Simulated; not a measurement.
# Eu2V2Pt2, PBE +U: a self-consistent calculation at fixed positions

Program: an electronic-structure code (development build), plane waves with its own PAW datasets. The cell is a known structure type with other elements put in, then strained and with its atoms displaced. It was generated, and needn't be a real material.

## Input

Lengths are in Å, energies in eV and positions fractional. Keys for the starting density, mixing and convergence are left out.

```yaml
crystal:
  lattice:
    - [-2.277854, 3.653941, 3.904866]
    - [4.55829, 0.000552, 0.000992]
    - [2.278738, 3.65198, -3.902517]
  atoms:
    - { symbol: Eu, position: [0.16108, 0.65303, 0.786601], spin: 7.0 }
    - { symbol: Eu, position: [0.631815, 0.655944, 0.379523], spin: -7.0 }
    - { symbol: V, position: [0.211134, 0.024075, 0.209559], spin: 2.0 }
    - { symbol: V, position: [0.800206, 0.007774, 0.790147], spin: -2.0 }
    - { symbol: Pt, position: [0.606546, 0.296712, 0.003622], spin: 0.0 }
    - { symbol: Pt, position: [0.043927, 0.331658, 0.352528], spin: 0.0 }
kpoints:
  mp_grid: { grid: [4, 5, 4], shift: [0.5, 0.0, 0.5] }
magnetization:
  spin_polarized: true
scf:
  occupations: { method: fermi_dirac, width: 0.0717 }
hamiltonian:
  pseudopotentials: { kind: paw }
  xc: pbe
  hubbard:
    projectors: all-electron-ortho-atomic
    sites:
      - { species: Eu, l: f, u_eff: 2.95 }
      - { species: V, l: d, u_eff: 6.66 }
basis:
  ecutwfc: 420
```

## Result

- Free energy: -48397.0504 eV per cell, -8066.1751 eV per atom (its zero depends on the PAW datasets)
- Energy extrapolated to zero smearing: -48397.0248 eV per cell
- Valence electrons: 96
- k-points at the start of the run: 40
- Spin: collinear
- Total spin moment of the cell: about -0.8 μB

Electrons near each atom are the smooth valence density's integral over a sphere (radii in Å: Eu 1.40, V 1.40, Pt 1.40). The spheres may overlap, only waves up to 11 Å⁻¹ are summed, and the values aren't ionic charges. The spin moments are the program's own, from other spheres that don't overlap.

| Atom | Electrons | Spin moment, μB |
|---|---|---|
| Eu 1 | 14.95 | 6.75 |
| Eu 2 | 14.94 | -6.78 |
| V 3 | 12.13 | 2.35 |
| V 4 | 12.06 | -3.08 |
| Pt 5 | 17.07 | -0.02 |
| Pt 6 | 17.12 | -0.01 |

Long-wave Fourier components of the smooth valence density, as its integral over the cell times exp(-iG·r), in electrons:

| h k l | d, Å | Re | Im |
|---|---|---|---|
| 1 0 0 | 5.337 | 6.78 | 3.65 |
| 0 0 1 | 5.333 | 4.75 | -8.49 |
| 0 1 0 | 3.937 | -4.39 | -6.81 |
| 1 -1 -1 | 3.936 | -5.57 | -3.15 |
| 1 0 -1 | 3.904 | -4.42 | -0.59 |
| 0 1 1 | 3.868 | -4.93 | -7.67 |
| 1 -1 0 | 3.867 | -1.68 | 3.48 |
| 1 0 1 | 3.653 | -14.1 | 3.92 |
| 1 1 0 | 2.749 | 6.01 | -2.01 |
| 0 1 -1 | 2.747 | 16.4 | -11.0 |
| 2 -1 -1 | 2.747 | 13.7 | -2.89 |
| 1 -1 -2 | 2.747 | 19.6 | -15.0 |
| 1 1 1 | 2.679 | -18.1 | 29.6 |
| 2 -1 0 | 2.678 | -14.9 | 27.4 |

A later search on this cell and these settings reached a lower state, so the state above isn't the ground state.
